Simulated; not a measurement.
# Hf2Te2Ge2, a composed functional: a self-consistent calculation at fixed positions

Program: an electronic-structure code (development build), plane waves with its own PAW datasets. The cell is strained, with displaced atoms. It was generated, and needn't be a real material.

## Input

Lengths are in Å, energies in eV and positions fractional. Keys for the starting density, mixing and convergence are left out.

```yaml
crystal:
  lattice:
    - [3.812668, 0.026655, -0.00466]
    - [0.026655, 3.823949, 0.007512]
    - [-0.010235, 0.016499, 8.475274]
  atoms:
    - { symbol: Hf, position: [0.069241, 0.462686, 0.221562] }
    - { symbol: Hf, position: [0.504417, 0.935966, 0.767336] }
    - { symbol: Te, position: [0.061931, 0.524234, 0.663971] }
    - { symbol: Te, position: [0.465991, 0.982541, 0.347693] }
    - { symbol: Ge, position: [0.031481, 0.936961, 0.972052] }
    - { symbol: Ge, position: [0.431054, 0.543899, 0.999117] }
kpoints:
  mp_grid: { grid: [5, 5, 2], shift: [0.5, 0.0, 0.0] }
magnetization:
  spin_polarized: false
scf:
  occupations: { method: fermi_dirac }
  lower_state_search: "off"
hamiltonian:
  pseudopotentials: { kind: paw }
  xc: { exchange: r2scan, correlation: pbe }
basis:
  ecutwfc: 500
```

## Result

- Free energy: -54055.7525 eV per cell, -9009.2921 eV per atom (its zero depends on the PAW datasets)
- Energy extrapolated to zero smearing: -54055.7414 eV per cell
- Valence electrons: 112
- k-points at the start of the run: 26
- Spin: not polarised

Electrons near each atom are the smooth valence density's integral over a sphere (radii in Å: Hf 1.40, Te 1.40, Ge 1.40). The spheres may overlap, only waves up to 11 Å⁻¹ are summed, and the values aren't ionic charges.

| Atom | Electrons |
|---|---|
| Hf 1 | 24.18 |
| Hf 2 | 24.41 |
| Te 3 | 14.47 |
| Te 4 | 14.37 |
| Ge 5 | 13.62 |
| Ge 6 | 13.72 |

Long-wave Fourier components of the smooth valence density, as its integral over the cell times exp(-iG·r), in electrons:

| h k l | d, Å | Re | Im |
|---|---|---|---|
| 0 0 1 | 8.475 | 17.2 | 3.22 |
| 0 0 2 | 4.238 | -27.3 | 1.98 |
| 0 1 0 | 3.824 | -1.38 | 13.4 |
| 1 0 0 | 3.812 | -1.70 | -21.4 |
| 0 1 1 | 3.490 | -15.6 | 25.0 |
| 0 1 -1 | 3.480 | 10.4 | -14.2 |
| 1 0 -1 | 3.480 | 8.94 | 12.7 |
| 1 0 1 | 3.474 | -3.96 | -21.6 |
| 0 1 2 | 2.844 | -3.36 | 30.5 |
| 1 0 -2 | 2.838 | 4.54 | 24.4 |
| 0 1 -2 | 2.833 | 4.27 | -26.1 |
| 1 0 2 | 2.831 | -1.82 | -18.7 |
| 0 0 3 | 2.825 | 20.8 | 1.43 |
| 1 1 0 | 2.719 | -28.3 | 2.22 |

This state isn't known to be the ground state.
